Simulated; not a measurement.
# TlS2Cr, PBE with spin-orbit coupling: a self-consistent calculation at fixed positions

Program: an electronic-structure code (development build), plane waves with its own PAW datasets. The cell matches entry 1530653 of the Crystallography Open Database, at 1.002 times its volume per atom.

## Input

Lengths are in Å, energies in eV and positions fractional. Keys for the starting density, mixing and convergence are left out.

```yaml
crystal:
  lattice:
    - [3.540564, 0.0, 0.0]
    - [-1.770282, 3.06622, 0.0]
    - [-1.770282, 1.02207, 7.311965]
  atoms:
    - { symbol: Tl, position: [0.1667, 0.8333, 0.5001] }
    - { symbol: S, position: [0.39, 0.61, 0.17] }
    - { symbol: Cr, position: [0.0, 0.0, 0.0], spin: 3, spin_axis: [1.0, 0.0, 0.0] }
    - { symbol: S, position: [0.61, 0.39, 0.83] }
kpoints:
  mp_grid: { grid: [6, 6, 3], shift: [0.5, 0.5, 0.0] }
magnetization:
  noncollinear: true
  spin_orbit: true
scf:
  occupations: { method: gaussian, width: 0.0129 }
hamiltonian:
  pseudopotentials: { kind: paw_fr }
  xc: pbe
basis:
  ecutwfc: 420
```

## Result

- Free energy: -16664.1308 eV per cell, -4166.0327 eV per atom (its zero depends on the PAW datasets)
- Energy extrapolated to zero smearing: -16664.1307 eV per cell
- Valence electrons: 39
- k-points at the start of the run: 108
- Spin: spinor wavefunctions
- Total spin moment of the cell: about (0.2, -0.1, -3.0) μB

Electrons near each atom are the smooth valence density's integral over a sphere (radii in Å: Tl 1.40, S 1.32, Cr 1.40). The spheres may overlap, only waves up to 11 Å⁻¹ are summed, and the values aren't ionic charges. The spin moments are the program's own, under a smooth weight round each atom that overlaps its neighbours', so an atom can show some of a neighbour's spin and they needn't add up to the total.

| Atom | Electrons | Spin moment (x, y, z), μB |
|---|---|---|
| Tl 1 | 11.19 | 0.00, 0.00, -0.01 |
| S 2 | 5.42 | 0.00, 0.00, -0.04 |
| Cr 3 | 13.49 | 0.21, -0.09, -2.58 |
| S 4 | 5.42 | 0.00, 0.00, -0.05 |

Long-wave Fourier components of the smooth valence density, as its integral over the cell times exp(-iG·r), in electrons:

| h k l | d, Å | Re | Im |
|---|---|---|---|
| 0 0 1 | 7.312 | 6.53 | 0.01 |
| 0 0 2 | 3.656 | 14.9 | -0.01 |
| 0 1 0 | 3.037 | 8.74 | 6.07 |
| 1 0 0 | 3.037 | 8.74 | -6.07 |
| 1 -1 -1 | 3.037 | 8.74 | 6.07 |
| 0 1 1 | 2.953 | 6.83 | -5.89 |
| 1 0 -1 | 2.953 | 6.83 | 5.89 |
| 1 -1 0 | 2.953 | 6.83 | -5.89 |
| 0 1 -1 | 2.676 | 1.68 | -5.26 |
| 1 0 1 | 2.676 | 1.68 | 5.26 |
| 1 -1 -2 | 2.676 | 1.69 | -5.26 |
| 1 0 -2 | 2.513 | 14.4 | -4.84 |
| 1 -1 1 | 2.513 | 14.4 | 4.83 |
| 0 1 2 | 2.513 | 14.4 | 4.84 |

This state isn't known to be the ground state.
